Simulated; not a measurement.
# Mg15S16, r2SCAN: a self-consistent calculation at fixed positions

Program: an electronic-structure code (development build), plane waves with its own PAW datasets. The cell is a crystal's, with a point defect. It was generated, and needn't be a real material.

## Input

Lengths are in Å, energies in eV and positions fractional. Keys for the starting density, mixing and convergence are left out.

```yaml
crystal:
  lattice:
    - [-5.24471766, 5.24471766, 5.24471766]
    - [5.24471766, -5.24471766, 5.24471766]
    - [5.24471766, 5.24471766, -5.24471766]
  atoms:
    - { symbol: Mg, position: [0.0, 0.25, 0.75] }
    - { symbol: Mg, position: [0.0, 0.5, 0.5] }
    - { symbol: Mg, position: [0.0, 0.75, 0.25] }
    - { symbol: Mg, position: [0.25, 0.0, 0.75] }
    - { symbol: Mg, position: [0.25, 0.25, 0.5] }
    - { symbol: Mg, position: [0.25, 0.5, 0.25] }
    - { symbol: Mg, position: [0.25, 0.75, 0.0] }
    - { symbol: Mg, position: [0.5, 0.0, 0.5] }
    - { symbol: Mg, position: [0.5, 0.25, 0.25] }
    - { symbol: Mg, position: [0.5, 0.5, 0.0] }
    - { symbol: Mg, position: [0.5, 0.75, 0.75] }
    - { symbol: Mg, position: [0.75, 0.0, 0.25] }
    - { symbol: Mg, position: [0.75, 0.25, 0.0] }
    - { symbol: Mg, position: [0.75, 0.5, 0.75] }
    - { symbol: Mg, position: [0.75, 0.75, 0.5] }
    - { symbol: S, position: [0.5, 0.5, 0.5] }
    - { symbol: S, position: [0.5, 0.75, 0.25] }
    - { symbol: S, position: [0.5, 0.0, 0.0] }
    - { symbol: S, position: [0.5, 0.25, 0.75] }
    - { symbol: S, position: [0.75, 0.5, 0.25] }
    - { symbol: S, position: [0.75, 0.75, 0.0], spin: 0.1667 }
    - { symbol: S, position: [0.75, 0.0, 0.75], spin: 0.1667 }
    - { symbol: S, position: [0.75, 0.25, 0.5] }
    - { symbol: S, position: [0.0, 0.5, 0.0] }
    - { symbol: S, position: [0.0, 0.75, 0.75], spin: 0.1667 }
    - { symbol: S, position: [0.0, 0.0, 0.5] }
    - { symbol: S, position: [0.0, 0.25, 0.25], spin: 0.1667 }
    - { symbol: S, position: [0.25, 0.5, 0.75] }
    - { symbol: S, position: [0.25, 0.75, 0.5] }
    - { symbol: S, position: [0.25, 0.0, 0.25], spin: 0.1667 }
    - { symbol: S, position: [0.25, 0.25, 0.0], spin: 0.1667 }
kpoints:
  mp_grid: { grid: [3, 3, 3], shift: [0.0, 0.0, 0.0] }
magnetization:
  spin_polarized: true
scf:
  occupations: { method: fermi_dirac }
hamiltonian:
  pseudopotentials: { kind: paw }
  xc: r2scan
basis:
  ecutwfc: 500
total_charge: -1
```

## Result

- Free energy: -43431.0896 eV per cell, -1401.0029 eV per atom (its zero depends on the PAW datasets)
- Energy extrapolated to zero smearing: -43430.9615 eV per cell
- Valence electrons: 247
- k-points at the start of the run: 4
- Spin: collinear, with every site's spin moment under 0.01 μB

Electrons near each atom are the smooth valence density's integral over a sphere (radii in Å: Mg 1.40, S 1.32). The spheres may overlap, only waves up to 11 Å⁻¹ are summed, and the values aren't ionic charges.

| Atom | Electrons |
|---|---|
| Mg 1 | 8.94 |
| Mg 2 | 8.98 |
| Mg 3 | 8.94 |
| Mg 4 | 8.94 |
| Mg 5 | 8.94 |
| Mg 6 | 8.94 |
| Mg 7 | 8.94 |
| Mg 8 | 8.98 |
| Mg 9 | 8.94 |
| Mg 10 | 8.98 |
| Mg 11 | 8.94 |
| Mg 12 | 8.94 |
| Mg 13 | 8.94 |
| Mg 14 | 8.94 |
| Mg 15 | 8.94 |
| S 16 | 5.50 |
| S 17 | 5.50 |
| S 18 | 5.50 |
| S 19 | 5.50 |
| S 20 | 5.50 |
| S 21 | 5.42 |
| S 22 | 5.42 |
| S 23 | 5.50 |
| S 24 | 5.50 |
| S 25 | 5.42 |
| S 26 | 5.50 |
| S 27 | 5.42 |
| S 28 | 5.50 |
| S 29 | 5.50 |
| S 30 | 5.42 |
| S 31 | 5.42 |

Long-wave Fourier components of the smooth valence density, as its integral over the cell times exp(-iG·r), in electrons:

| h k l | d, Å | Re | Im |
|---|---|---|---|
| 0 0 1 | 7.417 | -9.04 | 0.00 |
| 0 1 0 | 7.417 | -9.04 | 0.00 |
| 0 1 -1 | 7.417 | -9.04 | 0.00 |
| 1 0 0 | 7.417 | -9.04 | 0.00 |
| 1 0 -1 | 7.417 | -9.04 | 0.00 |
| 1 -1 0 | 7.417 | -9.04 | 0.00 |
| 1 1 -1 | 5.245 | -8.30 | 0.00 |
| 1 -1 1 | 5.245 | -8.30 | 0.00 |
| 1 -1 -1 | 5.245 | -8.30 | 0.00 |
| 0 1 1 | 4.282 | -8.09 | 0.00 |
| 0 1 -2 | 4.282 | -8.09 | 0.00 |
| 0 2 -1 | 4.282 | -8.09 | 0.00 |
| 1 0 1 | 4.282 | -8.09 | 0.00 |
| 1 1 0 | 4.282 | -8.09 | 0.00 |

This state isn't known to be the ground state.
